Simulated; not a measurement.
# Cd5P6Cl2N2Br2, PBE: a self-consistent calculation at fixed positions

Program: an electronic-structure code (development build), plane waves with its own PAW datasets. The cell is a stack of two films. It was generated, and needn't be a real material.

## Input

Lengths are in Å, energies in eV and positions fractional. Keys for the starting density, mixing and convergence are left out.

```yaml
crystal:
  lattice:
    - [6.180673, 0.056551, 0.102426]
    - [0.551304, 7.279047, -0.060591]
    - [0.171147, -0.093188, 10.096853]
  atoms:
    - { symbol: Cd, position: [0.205898, 0.838638, 0.393666] }
    - { symbol: Cd, position: [0.525302, 0.311935, 0.215871] }
    - { symbol: Cd, position: [0.767273, 0.74952, 0.073237] }
    - { symbol: Cd, position: [0.972626, 0.357154, 0.473656] }
    - { symbol: P, position: [0.405219, 0.551633, 0.394128] }
    - { symbol: P, position: [0.564145, 0.01104, 0.322809] }
    - { symbol: P, position: [0.828073, 0.861653, 0.320381] }
    - { symbol: P, position: [0.425961, 0.375593, 0.540571] }
    - { symbol: P, position: [0.659513, 0.165014, 0.488402] }
    - { symbol: P, position: [0.757909, 0.677338, 0.477168] }
    - { symbol: Cl, position: [0.398529, 0.850672, 0.036991] }
    - { symbol: Cl, position: [6.7e-05, 0.372709, 0.21222] }
    - { symbol: Cd, position: [0.931986, 0.910519, 0.681155] }
    - { symbol: "N", position: [0.178901, 0.756235, 0.770554] }
    - { symbol: "N", position: [0.713299, 0.391337, 0.952255] }
    - { symbol: Br, position: [0.188186, 0.24287, 0.748855] }
    - { symbol: Br, position: [0.762602, 0.959018, 0.917551] }
kpoints:
  mp_grid: { grid: [3, 3, 2], shift: [0.0, 0.0, 0.5] }
magnetization:
  spin_polarized: false
scf:
  occupations: { method: fermi_dirac }
  lower_state_search: "off"
hamiltonian:
  pseudopotentials: { kind: paw }
  xc: pbe
basis:
  ecutwfc: 420
```

## Result

- Free energy: -54285.6605 eV per cell, -3193.2741 eV per atom (its zero depends on the PAW datasets)
- Energy extrapolated to zero smearing: -54285.3545 eV per cell
- Valence electrons: 168
- k-points at the start of the run: 9
- Spin: not polarised

Electrons near each atom are the smooth valence density's integral over a sphere (radii in Å: Cd 1.40, P 1.39, Cl 1.28, N 1.02, Br 1.40). The spheres may overlap, only waves up to 11 Å⁻¹ are summed, and the values aren't ionic charges.

| Atom | Electrons |
|---|---|
| Cd 1 | 18.82 |
| Cd 2 | 18.65 |
| Cd 3 | 18.92 |
| Cd 4 | 18.71 |
| P 5 | 4.89 |
| P 6 | 5.22 |
| P 7 | 5.24 |
| P 8 | 4.97 |
| P 9 | 4.93 |
| P 10 | 4.50 |
| Cl 11 | 6.20 |
| Cl 12 | 6.14 |
| Cd 13 | 18.76 |
| N 14 | 4.27 |
| N 15 | 4.12 |
| Br 16 | 5.90 |
| Br 17 | 6.29 |

Long-wave Fourier components of the smooth valence density, as its integral over the cell times exp(-iG·r), in electrons:

| h k l | d, Å | Re | Im |
|---|---|---|---|
| 0 0 1 | 10.091 | -22.7 | -27.5 |
| 0 1 0 | 7.273 | 8.88 | 11.7 |
| 1 0 0 | 6.156 | 17.4 | 19.1 |
| 0 1 -1 | 5.954 | 9.47 | -4.04 |
| 0 1 1 | 5.847 | -5.50 | 30.7 |
| 1 0 1 | 5.339 | -22.2 | 48.6 |
| 1 0 -1 | 5.176 | -26.6 | -3.71 |
| 0 0 2 | 5.046 | 6.93 | 0.09 |
| 1 1 0 | 4.909 | 6.04 | 13.7 |
| 1 -1 0 | 4.513 | 9.31 | -14.0 |
| 1 1 1 | 4.441 | -24.4 | 9.78 |
| 1 1 -1 | 4.389 | -13.5 | 0.93 |
| 0 1 -2 | 4.183 | -10.6 | 10.5 |
| 1 -1 1 | 4.179 | 4.95 | 13.8 |

This state isn't known to be the ground state.
